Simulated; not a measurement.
# AlFe, a composed functional: a self-consistent calculation at fixed positions

Program: an electronic-structure code (development build), plane waves with its own PAW datasets. The cell is a known structure type with other elements put in, at an estimated volume. It was generated, and needn't be a real material.

## Input

Lengths are in Å, energies in eV and positions fractional. Keys for the starting density, mixing and convergence are left out.

```yaml
crystal:
  lattice:
    - [2.88662, 0.0, 0.0]
    - [0.0, 2.88662, 0.0]
    - [0.0, 0.0, 2.88662]
  atoms:
    - { symbol: Al, position: [0.0, 0.0, 0.0] }
    - { symbol: Fe, position: [0.5, 0.5, 0.5], spin: 4.0 }
kpoints:
  mp_grid: { grid: [6, 6, 6], shift: [0, 0, 0] }
magnetization:
  spin_polarized: true
scf:
  occupations: { method: methfessel_paxton, width: 0.0535 }
hamiltonian:
  pseudopotentials: { kind: paw }
  xc: { preset: r2scan0, exx: 0.133 }
basis:
  ecutwfc: 500
```

## Result

- Free energy: -5024.9870 eV per cell, -2512.4935 eV per atom (its zero depends on the PAW datasets)
- Energy extrapolated to zero smearing: -5024.9870 eV per cell
- Valence electrons: 19
- k-points at the start of the run: 20
- Spin: collinear
- Total spin moment of the cell: about 2.6 μB

Electrons near each atom are the smooth valence density's integral over a sphere (radii in Å: Al 1.40, Fe 1.40). The spheres may overlap, only waves up to 11 Å⁻¹ are summed, and the values aren't ionic charges. The spin moments are the program's own, from other spheres that don't overlap.

| Atom | Electrons | Spin moment, μB |
|---|---|---|
| Al 1 | 2.68 | -0.05 |
| Fe 2 | 15.96 | 2.67 |

Long-wave Fourier components of the smooth valence density, as its integral over the cell times exp(-iG·r), in electrons:

| h k l | d, Å | Re | Im |
|---|---|---|---|
| 0 0 1 | 2.887 | -10.7 | 0.00 |
| 0 1 0 | 2.887 | -10.8 | 0.00 |
| 1 0 0 | 2.887 | -10.7 | 0.00 |
| 0 1 1 | 2.041 | 8.40 | 0.00 |
| 0 1 -1 | 2.041 | 8.40 | 0.00 |
| 1 0 1 | 2.041 | 8.36 | 0.00 |
| 1 0 -1 | 2.041 | 8.36 | 0.00 |
| 1 1 0 | 2.041 | 8.40 | 0.00 |
| 1 -1 0 | 2.041 | 8.40 | 0.00 |
| 1 1 1 | 1.667 | -7.04 | 0.00 |
| 1 1 -1 | 1.667 | -7.04 | 0.00 |
| 1 -1 1 | 1.667 | -7.04 | 0.00 |
| 1 -1 -1 | 1.667 | -7.04 | 0.00 |
| 0 0 2 | 1.443 | 5.47 | 0.00 |

This state isn't known to be the ground state.
